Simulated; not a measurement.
# Bi2O6Al2F, a composed functional: a self-consistent calculation at fixed positions

Program: an electronic-structure code (development build), plane waves with its own PAW datasets. The cell is a crystal's, with a point defect. It was generated, and needn't be a real material.

## Input

Lengths are in Å, energies in eV and positions fractional. Keys for the starting density, mixing and convergence are left out.

```yaml
crystal:
  lattice:
    - [2.739322, 4.726531, 0.012881]
    - [-2.724162, 4.717778, 0.008042]
    - [-0.001035, -3.13807, 4.526888]
  atoms:
    - { symbol: Bi, position: [0.003907, 0.99927, 0.999063] }
    - { symbol: Bi, position: [0.493648, 0.501331, 0.494808] }
    - { symbol: O, position: [0.493608, 0.435751, 0.87306] }
    - { symbol: O, position: [0.946674, 0.492942, 0.874948] }
    - { symbol: O, position: [0.439832, 0.949314, 0.878801] }
    - { symbol: O, position: [0.437914, 0.939849, 0.37126] }
    - { symbol: O, position: [0.936851, 0.992611, 0.369057] }
    - { symbol: O, position: [0.982357, 0.452655, 0.37249] }
    - { symbol: Al, position: [0.221529, 0.217863, 0.659962] }
    - { symbol: Al, position: [0.720976, 0.719771, 0.165487] }
    - { symbol: F, position: [0.07045, 0.786419, 0.568869] }
kpoints:
  mp_grid: { grid: [4, 4, 4], shift: [0.0, 0.5, 0.0] }
magnetization:
  spin_polarized: false
scf:
  occupations: { method: fermi_dirac }
  lower_state_search: "off"
hamiltonian:
  pseudopotentials: { kind: paw }
  xc: { exchange: { b88: 0.89, slater: 0.11 }, correlation: pbe }
basis:
  ecutwfc: 420
```

## Result

- Free energy: -30056.1509 eV per cell, -2732.3774 eV per atom (its zero depends on the PAW datasets)
- Energy extrapolated to zero smearing: -30056.1028 eV per cell
- Valence electrons: 79
- k-points at the start of the run: 32
- Spin: not polarised

Electrons near each atom are the smooth valence density's integral over a sphere (radii in Å: Bi 1.40, O 0.95, Al 1.40, F 0.96). The spheres may overlap, only waves up to 11 Å⁻¹ are summed, and the values aren't ionic charges.

| Atom | Electrons |
|---|---|
| Bi 1 | 12.77 |
| Bi 2 | 12.72 |
| O 3 | 5.73 |
| O 4 | 5.72 |
| O 5 | 5.75 |
| O 6 | 5.75 |
| O 7 | 5.78 |
| O 8 | 5.78 |
| Al 9 | 3.40 |
| Al 10 | 3.55 |
| F 11 | 6.91 |

Long-wave Fourier components of the smooth valence density, as its integral over the cell times exp(-iG·r), in electrons:

| h k l | d, Å | Re | Im |
|---|---|---|---|
| 0 0 1 | 4.534 | -5.18 | 2.03 |
| 1 0 0 | 4.478 | 5.54 | -3.15 |
| 0 1 0 | 4.462 | 1.40 | 6.10 |
| 1 1 -1 | 4.455 | -1.25 | -5.92 |
| 1 1 0 | 3.887 | 13.6 | -2.34 |
| 1 0 -1 | 3.880 | 4.01 | 6.97 |
| 0 1 -1 | 3.878 | 11.3 | 0.86 |
| 1 0 1 | 2.767 | 6.26 | -1.77 |
| 0 1 1 | 2.760 | 6.76 | -10.0 |
| 1 1 -2 | 2.754 | 8.05 | 10.5 |
| 1 -1 0 | 2.732 | 4.76 | -5.64 |
| 2 1 -1 | 2.731 | 3.14 | -3.81 |
| 1 2 -1 | 2.724 | 10.7 | -2.05 |
| 1 1 1 | 2.362 | -4.64 | -2.39 |

This state isn't known to be the ground state.
